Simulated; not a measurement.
# N2Pr2, PBE: a self-consistent calculation at fixed positions

Program: an electronic-structure code (development build), plane waves with its own PAW datasets. The cell is strained, with displaced atoms. It was generated, and needn't be a real material.

## Input

Lengths are in Å, energies in eV and positions fractional. Keys for the starting density, mixing and convergence are left out.

```yaml
crystal:
  lattice:
    - [-2.658847, 0.010036, 2.662232]
    - [2.689089, -0.051636, 2.692474]
    - [-0.061672, 5.229492, -0.041599]
  atoms:
    - { symbol: "N", position: [0.987978, 0.997937, 0.994512] }
    - { symbol: "N", position: [0.465847, 0.513863, 0.485532] }
    - { symbol: Pr, position: [0.987535, 0.001918, 0.491361] }
    - { symbol: Pr, position: [0.51225, 0.477431, 0.018145] }
kpoints:
  mp_grid: { grid: [5, 5, 4], shift: [0.5, 0.0, 0.5] }
magnetization:
  spin_polarized: false
scf:
  occupations: { method: fermi_dirac }
  lower_state_search: "off"
hamiltonian:
  pseudopotentials: { kind: paw }
  xc: pbe
basis:
  ecutwfc: 420
```

## Result

- Free energy: -14641.3601 eV per cell, -3660.3400 eV per atom (its zero depends on the PAW datasets)
- Energy extrapolated to zero smearing: -14640.9758 eV per cell
- Valence electrons: 36
- k-points at the start of the run: 50
- Spin: not polarised

Electrons near each atom are the smooth valence density's integral over a sphere (radii in Å: N 1.02, Pr 1.40). The spheres may overlap, only waves up to 11 Å⁻¹ are summed, and the values aren't ionic charges.

| Atom | Electrons |
|---|---|
| N 1 | 4.65 |
| N 2 | 4.66 |
| Pr 3 | 10.37 |
| Pr 4 | 10.39 |

Long-wave Fourier components of the smooth valence density, as its integral over the cell times exp(-iG·r), in electrons:

| h k l | d, Å | Re | Im |
|---|---|---|---|
| 0 0 1 | 5.228 | -0.03 | -1.87 |
| 0 1 0 | 3.804 | 0.09 | -0.72 |
| 1 0 0 | 3.763 | 0.08 | 0.57 |
| 0 1 -1 | 3.117 | -4.44 | -1.82 |
| 1 0 1 | 3.062 | -4.45 | 1.80 |
| 1 0 -1 | 3.046 | -4.40 | 0.23 |
| 0 1 1 | 3.037 | -4.34 | -0.22 |
| 1 1 0 | 2.677 | 15.5 | 1.29 |
| 1 -1 0 | 2.673 | 15.3 | 0.56 |
| 0 0 2 | 2.614 | 14.8 | 0.26 |
| 1 -1 1 | 2.403 | 0.02 | -2.57 |
| 1 1 -1 | 2.398 | -0.06 | 0.68 |
| 1 1 1 | 2.368 | 0.06 | -0.88 |
| 1 -1 -1 | 2.358 | 0.03 | -0.99 |

This state isn't known to be the ground state.
